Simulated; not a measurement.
# Pd3Sc, r2SCAN +U with spin-orbit coupling: a self-consistent calculation at fixed positions

Program: an electronic-structure code (development build), plane waves with its own PAW datasets. The cell is strained, with displaced atoms. It was generated, and needn't be a real material.

## Input

Lengths are in Å, energies in eV and positions fractional. Keys for the starting density, mixing and convergence are left out.

```yaml
crystal:
  lattice:
    - [4.061859, 0.00115, 0.027896]
    - [0.00115, 4.072658, 0.004237]
    - [0.027896, 0.004237, 4.089264]
  atoms:
    - { symbol: Pd, position: [0.027712, 0.476817, 0.517908], spin: 1, spin_axis: [0.00682, 0.00104, 0.99998] }
    - { symbol: Pd, position: [0.479452, 0.973976, 0.50136], spin: 1, spin_axis: [0.00682, 0.00104, 0.99998] }
    - { symbol: Pd, position: [0.524976, 0.561454, 0.965141], spin: 1, spin_axis: [0.00682, 0.00104, 0.99998] }
    - { symbol: Sc, position: [0.958864, 0.992734, 0.988762] }
kpoints:
  mp_grid: { grid: [5, 5, 5], shift: [0.5, 0.0, 0.0] }
magnetization:
  noncollinear: true
  spin_orbit: true
scf:
  occupations: { method: fermi_dirac, width: 0.0926 }
hamiltonian:
  pseudopotentials: { kind: paw_fr }
  xc: r2scan
  hubbard:
    projectors: all-electron-ortho-atomic
    sites: [{ species: Pd, l: d, u: 3.27, j: 0.8 }]
basis:
  ecutwfc: 500
```

## Result

- Free energy: -23076.4433 eV per cell, -5769.1108 eV per atom (its zero depends on the PAW datasets)
- Energy extrapolated to zero smearing: -23076.4281 eV per cell
- Valence electrons: 65
- k-points at the start of the run: 125
- Spin: spinor wavefunctions, with every site's spin moment under 0.01 μB

Electrons near each atom are the smooth valence density's integral over a sphere (radii in Å: Pd 1.40, Sc 1.40). The spheres may overlap, only waves up to 11 Å⁻¹ are summed, and the values aren't ionic charges.

| Atom | Electrons |
|---|---|
| Pd 1 | 17.38 |
| Pd 2 | 17.43 |
| Pd 3 | 17.45 |
| Sc 4 | 9.52 |

Eigenvalues of the Hubbard occupation matrices (spin and orbital together):

- Pd 1 4d: 0.95 0.95 0.95 0.95 0.96 0.96 0.96 0.96 0.97 0.97
- Pd 2 4d: 0.95 0.95 0.95 0.95 0.96 0.96 0.96 0.96 0.97 0.97
- Pd 3 4d: 0.94 0.94 0.95 0.95 0.95 0.95 0.96 0.96 0.97 0.97

Long-wave Fourier components of the smooth valence density, as its integral over the cell times exp(-iG·r), in electrons:

| h k l | d, Å | Re | Im |
|---|---|---|---|
| 0 0 1 | 4.089 | -6.71 | 5.35 |
| 0 1 0 | 4.073 | -5.42 | 5.94 |
| 1 0 0 | 4.062 | -6.59 | -0.03 |
| 1 0 1 | 2.901 | -5.27 | 5.90 |
| 0 1 1 | 2.889 | -5.07 | 1.28 |
| 0 1 -1 | 2.883 | -3.51 | 7.28 |
| 1 1 0 | 2.877 | -6.76 | -7.00 |
| 1 -1 0 | 2.875 | -5.16 | 7.78 |
| 1 0 -1 | 2.862 | -4.69 | 7.49 |
| 1 1 1 | 2.365 | 31.5 | 0.13 |
| 1 -1 1 | 2.361 | 30.8 | 1.12 |
| 1 -1 -1 | 2.343 | 32.2 | -1.32 |
| 1 1 -1 | 2.341 | 29.2 | -1.71 |
| 0 0 2 | 2.045 | 26.2 | 2.00 |

This state isn't known to be the ground state.
